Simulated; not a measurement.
# C2H4Cl2F2, r2SCAN: a self-consistent calculation at fixed positions

Program: an electronic-structure code (development build), plane waves with its own PAW datasets. The cell matches entry 2013049 of the Crystallography Open Database, at 0.991 times its volume per atom.

## Input

Lengths are in Å, energies in eV and positions fractional. Keys for the starting density, mixing and convergence are left out.

```yaml
crystal:
  lattice:
    - [6.74774, 0.0, 0.0]
    - [0.0, 4.135528, 0.0]
    - [-1.563917, 0.0, 4.755294]
  atoms:
    - { symbol: C, position: [0.1916, 0.8602, 0.3506] }
    - { symbol: C, position: [0.8084, 0.3602, 0.6494] }
    - { symbol: H, position: [0.15, 0.6089, 0.292] }
    - { symbol: H, position: [0.85, 0.1089, 0.708] }
    - { symbol: H, position: [0.265, 0.894, 0.572] }
    - { symbol: H, position: [0.735, 0.394, 0.428] }
    - { symbol: Cl, position: [0.3661, 0.9939, 0.1699] }
    - { symbol: Cl, position: [0.6339, 0.4939, 0.8301] }
    - { symbol: F, position: [0.014, 0.0425, 0.2628] }
    - { symbol: F, position: [0.986, 0.5425, 0.7372] }
kpoints:
  mp_grid: { grid: [3, 4, 4], shift: [0.0, 0.0, 0.0] }
magnetization:
  spin_polarized: false
scf:
  occupations: { method: fermi_dirac }
  lower_state_search: "off"
hamiltonian:
  pseudopotentials: { kind: paw }
  xc: r2scan
basis:
  ecutwfc: 500
```

## Result

- Free energy: -4354.5437 eV per cell, -435.4544 eV per atom (its zero depends on the PAW datasets)
- Energy extrapolated to zero smearing: -4354.5437 eV per cell
- Valence electrons: 40
- k-points at the start of the run: 21
- Spin: not polarised

Electrons near each atom are the smooth valence density's integral over a sphere (radii in Å: C 1.06, H 0.66, Cl 1.28, F 0.96). The spheres may overlap, only waves up to 11 Å⁻¹ are summed, and the values aren't ionic charges.

| Atom | Electrons |
|---|---|
| C 1 | 4.76 |
| C 2 | 4.76 |
| H 3 | 0.88 |
| H 4 | 0.88 |
| H 5 | 0.91 |
| H 6 | 0.91 |
| Cl 7 | 6.35 |
| Cl 8 | 6.35 |
| F 9 | 6.86 |
| F 10 | 6.86 |

Long-wave Fourier components of the smooth valence density, as its integral over the cell times exp(-iG·r), in electrons:

| h k l | d, Å | Re | Im |
|---|---|---|---|
| 1 0 0 | 6.410 | 8.52 | 0.00 |
| 0 0 1 | 4.755 | -1.44 | 0.00 |
| 1 0 -1 | 4.561 | 7.24 | 0.00 |
| 1 1 0 | 3.475 | 5.24 | -10.2 |
| 1 -1 0 | 3.475 | -5.24 | -10.2 |
| 1 0 1 | 3.351 | -14.8 | 0.00 |
| 2 0 0 | 3.205 | 4.84 | 0.00 |
| 2 0 -1 | 3.153 | 1.06 | 0.00 |
| 0 1 1 | 3.120 | 0.67 | -17.8 |
| 0 1 -1 | 3.120 | -0.67 | 17.8 |
| 1 1 -1 | 3.064 | -1.24 | 6.33 |
| 1 -1 -1 | 3.064 | 1.24 | 6.33 |
| 1 1 1 | 2.603 | -3.87 | -6.44 |
| 1 -1 1 | 2.603 | 3.87 | -6.44 |

This state isn't known to be the ground state.
